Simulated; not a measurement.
# Hg2Tl4Pb8, a composed functional: a self-consistent calculation at fixed positions

Program: an electronic-structure code (development build), plane waves with its own PAW datasets. The cell is a known structure type with other elements put in, at an estimated volume. It was generated, and needn't be a real material.

## Input

Lengths are in Å, energies in eV and positions fractional. Keys for the starting density, mixing and convergence are left out.

```yaml
crystal:
  lattice:
    - [0.0, 4.284502, 0.0]
    - [7.476773, -2.142251, 0.0]
    - [-0.484339, 2.142251, -13.002672]
  atoms:
    - { symbol: Hg, position: [0.0, 0.0, 0.0] }
    - { symbol: Hg, position: [0.0, 0.5, 0.5] }
    - { symbol: Tl, position: [0.226, 0.0841, 0.6321] }
    - { symbol: Tl, position: [0.774, 0.9159, 0.3679] }
    - { symbol: Tl, position: [0.3499, 0.5619, 0.8621] }
    - { symbol: Tl, position: [0.6501, 0.4381, 0.1379] }
    - { symbol: Pb, position: [0.6859, 0.307, 0.9352] }
    - { symbol: Pb, position: [0.3141, 0.693, 0.0648] }
    - { symbol: Pb, position: [0.9991, 0.8281, 0.8299] }
    - { symbol: Pb, position: [0.0009, 0.1719, 0.1701] }
    - { symbol: Pb, position: [0.6244, 0.8208, 0.572] }
    - { symbol: Pb, position: [0.3756, 0.1792, 0.428] }
    - { symbol: Pb, position: [0.8432, 0.3621, 0.6757] }
    - { symbol: Pb, position: [0.1568, 0.6379, 0.3243] }
kpoints:
  mp_grid: { grid: [5, 3, 2], shift: [0.5, 0.5, 0.0] }
magnetization:
  spin_polarized: false
scf:
  occupations: { method: fermi_dirac }
  lower_state_search: "off"
hamiltonian:
  pseudopotentials: { kind: paw }
  xc: { exchange: { rpbe: 0.4, slater: 0.6 }, correlation: pbe }
basis:
  ecutwfc: 420
```

## Result

- Free energy: -165401.7890 eV per cell, -11814.4135 eV per atom (its zero depends on the PAW datasets)
- Energy extrapolated to zero smearing: -165401.6657 eV per cell
- Valence electrons: 204
- k-points at the start of the run: 16
- Spin: not polarised

Electrons near each atom are the smooth valence density's integral over a sphere (radii in Å: Hg 1.40, Tl 1.40, Pb 1.40). The spheres may overlap, only waves up to 11 Å⁻¹ are summed, and the values aren't ionic charges.

| Atom | Electrons |
|---|---|
| Hg 1 | 18.81 |
| Hg 2 | 18.77 |
| Tl 3 | 11.41 |
| Tl 4 | 11.41 |
| Tl 5 | 11.40 |
| Tl 6 | 11.40 |
| Pb 7 | 12.01 |
| Pb 8 | 12.01 |
| Pb 9 | 12.11 |
| Pb 10 | 12.11 |
| Pb 11 | 12.00 |
| Pb 12 | 12.00 |
| Pb 13 | 12.08 |
| Pb 14 | 12.08 |

Long-wave Fourier components of the smooth valence density, as its integral over the cell times exp(-iG·r), in electrons:

| h k l | d, Å | Re | Im |
|---|---|---|---|
| 0 0 1 | 13.003 | 0.66 | 0.00 |
| 0 1 0 | 7.472 | -3.82 | 0.00 |
| 0 1 -1 | 6.585 | 5.80 | 0.00 |
| 0 0 2 | 6.501 | 34.2 | 0.00 |
| 0 1 1 | 6.377 | 3.98 | 0.00 |
| 0 1 -2 | 4.997 | 21.8 | 0.00 |
| 0 1 2 | 4.817 | -11.9 | 0.00 |
| 0 0 3 | 4.334 | 1.20 | 0.00 |
| 1 0 0 | 4.074 | 31.4 | 0.00 |
| 1 -1 1 | 4.074 | 31.4 | 0.00 |
| 1 0 1 | 4.061 | -2.03 | 0.00 |
| 1 -1 0 | 4.061 | -2.02 | 0.00 |
| 0 1 -3 | 3.811 | 30.0 | 0.00 |
| 0 2 0 | 3.736 | 11.3 | 0.00 |

This state isn't known to be the ground state.
